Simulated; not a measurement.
# TiEuLi2S4, PBE: a self-consistent calculation at fixed positions

Program: an electronic-structure code (development build), plane waves with its own PAW datasets. The cell is a known structure type with other elements put in, at an estimated volume. It was generated, and needn't be a real material.

## Input

Lengths are in Å, energies in eV and positions fractional. Keys for the starting density, mixing and convergence are left out.

```yaml
crystal:
  lattice:
    - [-3.27349373, 3.27349373, 3.89240507]
    - [3.27349373, -3.27349373, 3.89240507]
    - [3.27349373, 3.27349373, -3.89240507]
  atoms:
    - { symbol: Ti, position: [0.0, 0.0, 0.0], spin: 1.0 }
    - { symbol: Eu, position: [0.5, 0.5, 0.0], spin: -7.0 }
    - { symbol: Li, position: [0.25, 0.75, 0.5], spin: 0.0 }
    - { symbol: Li, position: [0.75, 0.25, 0.5], spin: 0.0 }
    - { symbol: S, position: [0.03526, 0.03526, 0.4132], spin: 0.0 }
    - { symbol: S, position: [0.96474, 0.37794, 0.0], spin: 0.0 }
    - { symbol: S, position: [0.62206, 0.62206, 0.5868], spin: 0.0 }
    - { symbol: S, position: [0.37794, 0.96474, 0.0], spin: 0.0 }
kpoints:
  mp_grid: { grid: [4, 4, 4], shift: [0.5, 0.5, 0.5] }
magnetization:
  spin_polarized: true
scf:
  occupations: { method: fermi_dirac }
hamiltonian:
  pseudopotentials: { kind: paw }
  xc: pbe
basis:
  ecutwfc: 420
```

## Result

- Free energy: -15295.8901 eV per cell, -1911.9863 eV per atom (its zero depends on the PAW datasets)
- Energy extrapolated to zero smearing: -15295.8474 eV per cell
- Valence electrons: 59
- k-points at the start of the run: 11
- Spin: collinear
- Total spin moment of the cell: about -7.0 μB

Electrons near each atom are the smooth valence density's integral over a sphere (radii in Å: Ti 1.40, Eu 1.40, Li 1.40, S 1.32). The spheres may overlap, only waves up to 11 Å⁻¹ are summed, and the values aren't ionic charges. The spin moments are the program's own, from other spheres that don't overlap.

| Atom | Electrons | Spin moment, μB |
|---|---|---|
| Ti 1 | 11.03 | -0.14 |
| Eu 2 | 14.71 | -6.72 |
| Li 3 | 2.88 | 0.00 |
| Li 4 | 2.88 | 0.00 |
| S 5 | 5.39 | 0.02 |
| S 6 | 5.39 | 0.02 |
| S 7 | 5.39 | 0.02 |
| S 8 | 5.39 | 0.02 |

Long-wave Fourier components of the smooth valence density, as its integral over the cell times exp(-iG·r), in electrons:

| h k l | d, Å | Re | Im |
|---|---|---|---|
| 0 1 0 | 5.011 | -1.32 | 0.00 |
| 0 1 -1 | 5.011 | -1.32 | 0.00 |
| 1 0 0 | 5.011 | -1.32 | 0.00 |
| 1 0 -1 | 5.011 | -1.32 | 0.00 |
| 0 0 1 | 4.629 | 18.9 | 0.00 |
| 1 -1 0 | 4.629 | 18.9 | 0.00 |
| 1 1 -1 | 3.892 | 7.71 | 0.00 |
| 1 -1 1 | 3.273 | 11.5 | 0.00 |
| 1 -1 -1 | 3.273 | 11.5 | 0.00 |
| 0 2 -1 | 2.979 | 20.2 | 8.27 |
| 1 1 0 | 2.979 | 20.2 | -8.27 |
| 1 1 -2 | 2.979 | 20.2 | -8.27 |
| 2 0 -1 | 2.979 | 20.2 | 8.27 |
| 0 1 1 | 2.740 | -3.29 | -4.03 |

This state isn't known to be the ground state.
